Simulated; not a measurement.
# Fe2As2Mn, PBEsol with spin-orbit coupling: a self-consistent calculation at fixed positions

Program: an electronic-structure code (development build), plane waves with its own PAW datasets. The cell is a crystal's, with a point defect. It was generated, and needn't be a real material.

## Input

Lengths are in Å, energies in eV and positions fractional. Keys for the starting density, mixing and convergence are left out.

```yaml
crystal:
  lattice:
    - [3.764335, -0.014816, -0.059679]
    - [-0.014816, 3.796333, 0.01383]
    - [-0.095583, 0.02215, 5.938615]
  atoms:
    - { symbol: Fe, position: [0.013539, 0.003807, 0.013911] }
    - { symbol: Fe, position: [0.518341, 0.476338, 0.001821] }
    - { symbol: As, position: [0.989889, 0.521036, 0.758074] }
    - { symbol: As, position: [0.497595, 0.978239, 0.248873] }
    - { symbol: Mn, position: [0.500975, 0.998885, 0.681691] }
kpoints:
  mp_grid: { grid: [5, 5, 3], shift: [0.5, 0.5, 0.5] }
magnetization:
  noncollinear: true
  spin_orbit: true
scf:
  occupations: { method: fermi_dirac, width: 0.0167 }
hamiltonian:
  pseudopotentials: { kind: paw_fr }
  xc: pbesol
basis:
  ecutwfc: 420
```

## Result

- Free energy: -22391.7753 eV per cell, -4478.3551 eV per atom (its zero depends on the PAW datasets)
- Energy extrapolated to zero smearing: -22391.7695 eV per cell
- Valence electrons: 77
- k-points at the start of the run: 38
- Spin: spinor wavefunctions, with every site's spin moment under 0.01 μB

Electrons near each atom are the smooth valence density's integral over a sphere (radii in Å: Fe 1.40, As 1.40, Mn 1.40). The spheres may overlap, only waves up to 11 Å⁻¹ are summed, and the values aren't ionic charges.

| Atom | Electrons |
|---|---|
| Fe 1 | 16.05 |
| Fe 2 | 16.05 |
| As 3 | 14.34 |
| As 4 | 14.30 |
| Mn 5 | 14.32 |

Long-wave Fourier components of the smooth valence density, as its integral over the cell times exp(-iG·r), in electrons:

| h k l | d, Å | Re | Im |
|---|---|---|---|
| 0 0 1 | 5.936 | 24.2 | 10.7 |
| 0 1 0 | 3.796 | 11.8 | 0.95 |
| 1 0 0 | 3.763 | -11.6 | 1.02 |
| 1 0 -1 | 3.225 | 5.89 | -9.79 |
| 0 1 1 | 3.209 | -4.90 | -13.8 |
| 0 1 -1 | 3.188 | -4.72 | 9.70 |
| 1 0 1 | 3.133 | 3.86 | 10.3 |
| 0 0 2 | 2.968 | -4.06 | -9.01 |
| 1 -1 0 | 2.683 | -7.03 | -4.00 |
| 1 1 0 | 2.662 | -6.77 | -1.57 |
| 1 -1 -1 | 2.471 | 20.4 | 5.66 |
| 1 1 -1 | 2.445 | 25.0 | 8.44 |
| 1 -1 1 | 2.420 | 25.1 | -12.3 |
| 1 1 1 | 2.413 | 20.9 | -9.78 |

A later search on this cell and these settings reached a state 295 meV per atom lower, so the state above isn't the ground state.
